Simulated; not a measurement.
# NOC4H9, RPBE: a self-consistent calculation at fixed positions

Program: an electronic-structure code (development build), plane waves with its own PAW datasets. The system is an isolated atom, molecule or cluster in a periodic box.

## Input

Lengths are in Å, energies in eV and positions fractional. Keys for the starting density, mixing and convergence are left out.

```yaml
crystal:
  lattice:
    - [12.678045, 0.0, 0.0]
    - [0.0, 11.321472, 0.0]
    - [0.0, 0.0, 10.825419]
  atoms:
    - { symbol: "N", position: [0.59704826, 0.577945663, 0.419674651] }
    - { symbol: O, position: [0.527675284, 0.514499561, 0.358425356] }
    - { symbol: C, position: [0.466593678, 0.442891619, 0.446226884] }
    - { symbol: C, position: [0.627268271, 0.517377095, 0.537147664] }
    - { symbol: C, position: [0.534529779, 0.435708073, 0.566310716] }
    - { symbol: C, position: [0.364416522, 0.514651743, 0.475543806] }
    - { symbol: H, position: [0.557861279, 0.657279143, 0.446217981] }
    - { symbol: H, position: [0.449250899, 0.362520957, 0.409356189] }
    - { symbol: H, position: [0.693950885, 0.467302314, 0.521659056] }
    - { symbol: H, position: [0.631484235, 0.579975701, 0.607753723] }
    - { symbol: H, position: [0.489207346, 0.457495475, 0.641574644] }
    - { symbol: H, position: [0.565703125, 0.342720857, 0.566373312] }
    - { symbol: H, position: [0.306049115, 0.453577008, 0.517016999] }
    - { symbol: H, position: [0.380946903, 0.585010989, 0.537191302] }
    - { symbol: H, position: [0.333279896, 0.547939137, 0.393370032] }
kpoints:
  mp_grid: { grid: [1, 1, 1], shift: [0.0, 0.0, 0.0] }
magnetization:
  spin_polarized: false
scf:
  occupations: { method: fermi_dirac }
  lower_state_search: "off"
hamiltonian:
  pseudopotentials: { kind: paw }
  xc: rpbe
basis:
  ecutwfc: 420
```

## Result

- Free energy: -2106.4649 eV per cell, -140.4310 eV per atom (its zero depends on the PAW datasets)
- Energy extrapolated to zero smearing: -2106.4649 eV per cell
- Valence electrons: 36
- k-points at the start of the run: 1
- Spin: not polarised

Electrons near each atom are the smooth valence density's integral over a sphere (radii in Å: N 1.02, O 0.95, C 1.06, H 0.66). The spheres may overlap, only waves up to 11 Å⁻¹ are summed, and the values aren't ionic charges.

| Atom | Electrons |
|---|---|
| N 1 | 5.68 |
| O 2 | 6.06 |
| C 3 | 4.72 |
| C 4 | 4.81 |
| C 5 | 4.68 |
| C 6 | 4.68 |
| H 7 | 0.91 |
| H 8 | 0.99 |
| H 9 | 0.97 |
| H 10 | 0.95 |
| H 11 | 0.97 |
| H 12 | 0.85 |
| H 13 | 0.86 |
| H 14 | 0.92 |
| H 15 | 0.94 |

Long-wave Fourier components of the smooth valence density, as its integral over the cell times exp(-iG·r), in electrons:

| h k l | d, Å | Re | Im |
|---|---|---|---|
| 1 0 0 | 12.678 | -28.8 | 3.36 |
| 0 1 0 | 11.322 | -32.1 | 0.56 |
| 0 0 1 | 10.825 | -30.0 | -5.74 |
| 1 1 0 | 8.444 | 24.2 | -2.61 |
| 1 -1 0 | 8.444 | 27.0 | -2.90 |
| 1 0 1 | 8.233 | 23.3 | 2.78 |
| 1 0 -1 | 8.233 | 24.1 | -7.73 |
| 0 1 1 | 7.824 | 28.6 | 4.99 |
| 0 1 -1 | 7.824 | 24.8 | -5.62 |
| 1 1 1 | 6.658 | -21.0 | -2.30 |
| 1 1 -1 | 6.658 | -18.5 | 5.74 |
| 1 -1 1 | 6.658 | -20.0 | -3.53 |
| 1 -1 -1 | 6.658 | -24.0 | 7.97 |
| 2 0 0 | 6.339 | 13.6 | -6.13 |

This state isn't known to be the ground state.
